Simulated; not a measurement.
# S8H4, a composed functional: a self-consistent calculation at fixed positions

Program: an electronic-structure code (development build), plane waves with its own PAW datasets. The cell is a known structure type with other elements put in, then strained and with its atoms displaced. It was generated, and needn't be a real material.

## Input

Lengths are in Å, energies in eV and positions fractional. Keys for the starting density, mixing and convergence are left out.

```yaml
crystal:
  lattice:
    - [5.968197, 0.016744, 0.001403]
    - [-1.494161, 5.652887, 0.021428]
    - [-0.196642, -3.012567, 5.132989]
  atoms:
    - { symbol: S, position: [0.744046, 0.500505, 0.144671] }
    - { symbol: S, position: [0.323756, 0.523635, 0.882656] }
    - { symbol: S, position: [0.21455, 0.460955, 0.371756] }
    - { symbol: S, position: [0.777535, 0.499423, 0.631137] }
    - { symbol: H, position: [0.502747, 0.306721, 0.304767] }
    - { symbol: H, position: [0.492025, 0.684276, 0.674023] }
    - { symbol: S, position: [0.186706, 0.930915, 0.314653] }
    - { symbol: S, position: [0.76814, 0.005727, 0.640061] }
    - { symbol: H, position: [0.487222, 0.713204, 0.331094] }
    - { symbol: H, position: [0.527836, 0.268377, 0.701917] }
    - { symbol: S, position: [0.682435, 0.980141, 0.10098] }
    - { symbol: S, position: [0.288819, 0.97418, 0.812771] }
kpoints:
  mp_grid: { grid: [3, 4, 4], shift: [0.0, 0.0, 0.5] }
magnetization:
  spin_polarized: false
scf:
  occupations: { method: fermi_dirac }
  lower_state_search: "off"
hamiltonian:
  pseudopotentials: { kind: paw }
  xc: { exchange: r2scan, correlation: pbe }
basis:
  ecutwfc: 500
```

## Result

- Free energy: -7293.7402 eV per cell, -607.8117 eV per atom (its zero depends on the PAW datasets)
- Energy extrapolated to zero smearing: -7293.6031 eV per cell
- Valence electrons: 52
- k-points at the start of the run: 24
- Spin: not polarised

Electrons near each atom are the smooth valence density's integral over a sphere (radii in Å: S 1.32, H 0.66). The spheres may overlap, only waves up to 11 Å⁻¹ are summed, and the values aren't ionic charges.

| Atom | Electrons |
|---|---|
| S 1 | 4.91 |
| S 2 | 4.95 |
| S 3 | 4.95 |
| S 4 | 4.95 |
| H 5 | 0.44 |
| H 6 | 0.45 |
| S 7 | 4.86 |
| S 8 | 4.89 |
| H 9 | 0.44 |
| H 10 | 0.45 |
| S 11 | 4.89 |
| S 12 | 4.90 |

Long-wave Fourier components of the smooth valence density, as its integral over the cell times exp(-iG·r), in electrons:

| h k l | d, Å | Re | Im |
|---|---|---|---|
| 1 0 0 | 5.678 | -4.40 | 0.64 |
| 0 0 1 | 5.145 | -0.65 | 0.37 |
| 0 1 -1 | 5.023 | 0.77 | -0.49 |
| 0 1 0 | 4.890 | -1.16 | 2.44 |
| 1 -1 0 | 4.439 | -1.21 | -0.07 |
| 1 0 -1 | 4.214 | -2.71 | 2.29 |
| 1 -1 1 | 4.047 | -1.34 | 0.26 |
| 1 1 -1 | 3.530 | -0.43 | -0.62 |
| 1 0 1 | 3.507 | -3.71 | -1.56 |
| 1 1 0 | 3.246 | 1.67 | -0.24 |
| 0 1 -2 | 2.975 | -1.28 | 0.77 |
| 1 -1 -1 | 2.936 | 0.23 | 0.66 |
| 0 1 1 | 2.892 | 0.92 | 1.43 |
| 2 -1 0 | 2.866 | 0.18 | -2.25 |

This state isn't known to be the ground state.
